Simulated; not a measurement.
# SnLuAu, r2SCAN0: a self-consistent calculation at fixed positions

Program: an electronic-structure code (development build), plane waves with its own PAW datasets. The cell matches entry 1510228 of the Crystallography Open Database, at 1.041 times its volume per atom.

## Input

Lengths are in Å, energies in eV and positions fractional. Keys for the starting density, mixing and convergence are left out.

```yaml
crystal:
  lattice:
    - [0.0, 3.326994, 3.326994]
    - [3.326994, 0.0, 3.326994]
    - [3.326994, 3.326994, 0.0]
  atoms:
    - { symbol: Sn, position: [0.0, 0.0, 0.0] }
    - { symbol: Lu, position: [0.5, 0.5, 0.5] }
    - { symbol: Au, position: [0.25, 0.25, 0.25] }
kpoints:
  mp_grid: { grid: [3, 3, 3], shift: [0, 0, 0] }
magnetization:
  spin_polarized: false
scf:
  occupations: { method: fermi_dirac }
hamiltonian:
  pseudopotentials: { kind: paw }
  xc: r2scan0
basis:
  ecutwfc: 500
```

## Result

The hybrid ran on the mesh above. Its free energy and density were then corrected to a 5×5×5 mesh, by adding the change that an r2SCAN run showed between the two meshes.

- Free energy: -33940.8853 eV per cell, -11313.6284 eV per atom (its zero depends on the PAW datasets)
- Valence electrons: 58
- k-points at the start of the run: 4
- Spin: not polarised

Electrons near each atom are the smooth valence density's integral over a sphere (radii in Å: Sn 1.40, Lu 1.40, Au 1.40). The spheres may overlap, only waves up to 11 Å⁻¹ are summed, and the values aren't ionic charges.

| Atom | Electrons |
|---|---|
| Sn 1 | 12.29 |
| Lu 2 | 22.78 |
| Au 3 | 18.06 |

Long-wave Fourier components of the smooth valence density, as its integral over the cell times exp(-iG·r), in electrons:

| h k l | d, Å | Re | Im |
|---|---|---|---|
| 1 1 1 | 3.842 | -9.53 | 14.1 |
| 0 0 1 | 3.842 | -9.53 | -14.1 |
| 0 1 0 | 3.842 | -9.53 | -14.1 |
| 1 0 0 | 3.842 | -9.53 | -14.1 |
| 0 1 1 | 3.327 | 14.2 | 0.00 |
| 1 0 1 | 3.327 | 14.2 | 0.00 |
| 1 1 0 | 3.327 | 14.2 | 0.00 |
| 1 1 2 | 2.353 | 29.8 | 0.00 |
| 1 -1 0 | 2.353 | 29.8 | 0.00 |
| 0 1 -1 | 2.353 | 29.8 | 0.00 |
| 1 0 -1 | 2.353 | 29.8 | 0.00 |
| 1 2 1 | 2.353 | 29.8 | 0.00 |
| 2 1 1 | 2.353 | 29.8 | 0.00 |
| 0 1 2 | 2.006 | -7.42 | 6.92 |

This state isn't known to be the ground state.
